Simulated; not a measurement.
# Ti2N2Br2, a composed functional: a self-consistent calculation at fixed positions

Program: an electronic-structure code (development build), plane waves with its own PAW datasets. The cell is strained, with displaced atoms. It was generated, and needn't be a real material.

## Input

Lengths are in Å, energies in eV and positions fractional. Keys for the starting density, mixing and convergence are left out.

```yaml
crystal:
  lattice:
    - [4.018582, 0.075061, 0.067607]
    - [0.064013, 3.336344, 0.027312]
    - [0.143444, 0.067951, 8.565708]
  atoms:
    - { symbol: Ti, position: [0.985217, 0.521697, 0.084103], spin: 1.0 }
    - { symbol: Ti, position: [0.482938, 0.993163, 0.923942], spin: 1.0 }
    - { symbol: "N", position: [0.001134, 0.01535, 0.950756], spin: 0.0 }
    - { symbol: "N", position: [0.4863, 0.514871, 0.047013], spin: 0.0 }
    - { symbol: Br, position: [0.987991, 0.983785, 0.33709], spin: 0.0 }
    - { symbol: Br, position: [0.523971, 0.465063, 0.678666], spin: 0.0 }
kpoints:
  mp_grid: { grid: [3, 3, 1], shift: [0, 0, 0] }
magnetization:
  spin_polarized: true
scf:
  occupations: { method: fermi_dirac, width: 0.0238 }
hamiltonian:
  pseudopotentials: { kind: paw }
  xc:
    exchange: pbe
    correlation: pbe
    exx: { coeff: 0.456, omega: 0.338 }
basis:
  ecutwfc: 420
```

## Result

The hybrid ran on the mesh above. Its free energy and density were then corrected to a 5×5×2 mesh, by adding the change that a PBE run showed between the two meshes.

- Free energy: -11346.9591 eV per cell, -1891.1598 eV per atom (its zero depends on the PAW datasets)
- Valence electrons: 48
- k-points at the start of the run: 5
- Spin: collinear, with every site's spin moment under 0.01 μB

Electrons near each atom are the smooth valence density's integral over a sphere (radii in Å: Ti 1.40, N 1.02, Br 1.40). The spheres may overlap, only waves up to 11 Å⁻¹ are summed, and the values aren't ionic charges.

| Atom | Electrons |
|---|---|
| Ti 1 | 11.27 |
| Ti 2 | 11.51 |
| N 3 | 5.05 |
| N 4 | 5.10 |
| Br 5 | 6.08 |
| Br 6 | 6.11 |

Long-wave Fourier components of the smooth valence density, as the integral over the cell of the density times exp(-iG·r), in electrons:

| h k l | d, Å | Re | Im |
|---|---|---|---|
| 0 0 1 | 8.561 | 22.4 | -0.11 |
| 0 0 2 | 4.281 | 11.4 | 0.14 |
| 1 0 0 | 4.015 | 0.03 | 0.41 |
| 1 0 1 | 3.682 | -0.14 | -13.1 |
| 1 0 -1 | 3.590 | -0.94 | 11.0 |
| 0 1 0 | 3.334 | 0.13 | 0.97 |
| 0 1 1 | 3.123 | 1.40 | 4.99 |
| 0 1 -1 | 3.091 | -1.50 | -2.47 |
| 1 0 2 | 2.978 | 0.95 | -4.11 |
| 1 0 -2 | 2.881 | -1.34 | 2.71 |
| 0 0 3 | 2.854 | 10.3 | -0.75 |
| 0 1 2 | 2.650 | 1.17 | 18.6 |
| 1 1 0 | 2.614 | -2.15 | -0.49 |
| 0 1 -2 | 2.611 | 0.49 | -16.6 |

This state isn't known to be the ground state. A hybrid can settle in a wrong state on a partly filled d or f shell, so these values are doubtful.
